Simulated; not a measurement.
# Hg2I2, r2SCAN: a self-consistent calculation at fixed positions

Program: an electronic-structure code (development build), plane waves with its own PAW datasets. The cell matches entry 1011370 of the Crystallography Open Database, at 0.966 times its volume per atom.

## Input

Lengths are in Å, energies in eV and positions fractional. Keys for the starting density, mixing and convergence are left out.

```yaml
crystal:
  lattice:
    - [-2.43146358, 2.43146358, 5.73766101]
    - [2.43146358, -2.43146358, 5.73766101]
    - [2.43146358, 2.43146358, -5.73766101]
  atoms:
    - { symbol: Hg, position: [0.105, 0.105, 0.0] }
    - { symbol: Hg, position: [0.895, 0.895, 0.0] }
    - { symbol: I, position: [0.355, 0.355, 0.0] }
    - { symbol: I, position: [0.645, 0.645, 0.0] }
kpoints:
  mp_grid: { grid: [4, 4, 5], shift: [0.0, 0.0, 0.0] }
magnetization:
  spin_polarized: false
scf:
  occupations: { method: tetrahedron }
  lower_state_search: "off"
hamiltonian:
  pseudopotentials: { kind: paw }
  xc: r2scan
basis:
  ecutwfc: 500
```

## Result

- Free energy: -42712.5729 eV per cell, -10678.1432 eV per atom (its zero depends on the PAW datasets)
- Valence electrons: 74
- k-points at the start of the run: 27
- Spin: not polarised

Electrons near each atom are the smooth valence density's integral over a sphere (radii in Å: Hg 1.40, I 1.40). The spheres may overlap, only waves up to 11 Å⁻¹ are summed, and the values aren't ionic charges.

| Atom | Electrons |
|---|---|
| Hg 1 | 18.62 |
| Hg 2 | 18.62 |
| I 3 | 15.08 |
| I 4 | 15.08 |

Long-wave Fourier components of the smooth valence density, as its integral over the cell times exp(-iG·r), in electrons:

| h k l | d, Å | Re | Im |
|---|---|---|---|
| 1 1 -1 | 5.738 | 1.43 | 0.00 |
| 0 1 0 | 4.478 | 9.03 | 0.00 |
| 0 1 -1 | 4.478 | 9.03 | 0.00 |
| 1 0 0 | 4.478 | 9.03 | 0.00 |
| 1 0 -1 | 4.478 | 9.03 | 0.00 |
| 0 0 1 | 3.439 | 50.1 | 0.00 |
| 1 -1 0 | 3.439 | 50.1 | 0.00 |
| 1 2 -2 | 3.006 | 8.83 | 0.00 |
| 1 2 -1 | 3.006 | 8.83 | 0.00 |
| 2 1 -2 | 3.006 | 8.83 | 0.00 |
| 2 1 -1 | 3.006 | 8.83 | 0.00 |
| 0 2 -1 | 2.950 | 1.25 | 0.00 |
| 1 1 0 | 2.950 | 1.25 | 0.00 |
| 1 1 -2 | 2.950 | 1.25 | 0.00 |

This state isn't known to be the ground state.
